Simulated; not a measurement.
# Li4Al4O8, a composed functional: a self-consistent calculation at fixed positions

Program: an electronic-structure code (development build), plane waves with its own PAW datasets. The cell is strained, with displaced atoms. It was generated, and needn't be a real material.

## Input

Lengths are in Å, energies in eV and positions fractional. Keys for the starting density, mixing and convergence are left out.

```yaml
crystal:
  lattice:
    - [5.17111, 0.010314, 0.082627]
    - [0.010314, 5.167342, -0.021749]
    - [0.100423, -0.026433, 6.297843]
  atoms:
    - { symbol: Li, position: [0.819324, 0.816398, 0.005429] }
    - { symbol: Li, position: [0.685636, 0.316689, 0.258764] }
    - { symbol: Li, position: [0.182363, 0.180229, 0.498126] }
    - { symbol: Li, position: [0.309313, 0.685175, 0.751601] }
    - { symbol: Al, position: [0.16875, 0.172702, 0.997883] }
    - { symbol: Al, position: [0.320659, 0.678111, 0.250316] }
    - { symbol: Al, position: [0.830808, 0.823697, 0.492661] }
    - { symbol: Al, position: [0.673575, 0.319241, 0.755343] }
    - { symbol: O, position: [0.337279, 0.288608, 0.768305] }
    - { symbol: O, position: [0.205513, 0.839669, 0.021274] }
    - { symbol: O, position: [0.662574, 0.713553, 0.269782] }
    - { symbol: O, position: [0.783276, 0.153449, 0.521579] }
    - { symbol: O, position: [0.837508, 0.208787, 0.977263] }
    - { symbol: O, position: [0.717462, 0.660205, 0.725378] }
    - { symbol: O, position: [0.161955, 0.79508, 0.486191] }
    - { symbol: O, position: [0.288039, 0.338831, 0.225415] }
kpoints:
  mp_grid: { grid: [4, 4, 3], shift: [0.0, 0.0, 0.0] }
magnetization:
  spin_polarized: false
scf:
  occupations: { method: fermi_dirac }
  lower_state_search: "off"
hamiltonian:
  pseudopotentials: { kind: paw }
  xc: { exchange: rpbe, correlation: lda }
basis:
  ecutwfc: 420
```

## Result

- Free energy: -7689.0361 eV per cell, -480.5648 eV per atom (its zero depends on the PAW datasets)
- Energy extrapolated to zero smearing: -7689.0361 eV per cell
- Valence electrons: 72
- k-points at the start of the run: 26
- Spin: not polarised

Electrons near each atom are the smooth valence density's integral over a sphere (radii in Å: Li 1.40, Al 1.40, O 0.95). The spheres may overlap, only waves up to 11 Å⁻¹ are summed, and the values aren't ionic charges.

| Atom | Electrons |
|---|---|
| Li 1 | 3.56 |
| Li 2 | 3.44 |
| Li 3 | 3.49 |
| Li 4 | 3.47 |
| Al 5 | 4.50 |
| Al 6 | 4.22 |
| Al 7 | 4.64 |
| Al 8 | 4.39 |
| O 9 | 5.91 |
| O 10 | 5.91 |
| O 11 | 5.90 |
| O 12 | 5.92 |
| O 13 | 5.92 |
| O 14 | 5.88 |
| O 15 | 5.93 |
| O 16 | 5.89 |

Long-wave Fourier components of the smooth valence density, as the integral over the cell of the density times exp(-iG·r), in electrons:

| h k l | d, Å | Re | Im |
|---|---|---|---|
| 0 0 1 | 6.295 | -0.16 | 0.20 |
| 1 0 0 | 5.169 | 0.57 | 0.12 |
| 0 1 0 | 5.167 | 0.76 | 0.13 |
| 1 0 1 | 4.059 | -1.06 | -1.65 |
| 0 1 -1 | 4.011 | -2.03 | -1.77 |
| 0 1 1 | 3.978 | 1.35 | -1.80 |
| 1 0 -1 | 3.934 | 1.73 | -2.07 |
| 1 1 0 | 3.662 | 7.16 | 0.67 |
| 1 -1 0 | 3.647 | 7.45 | -0.47 |
| 1 -1 1 | 3.195 | 2.50 | -0.19 |
| 1 1 1 | 3.189 | -0.14 | -1.73 |
| 0 0 2 | 3.148 | 0.16 | -0.77 |
| 1 1 -1 | 3.143 | 0.31 | -2.15 |
| 1 -1 -1 | 3.117 | -2.31 | 0.60 |

This state isn't known to be the ground state.
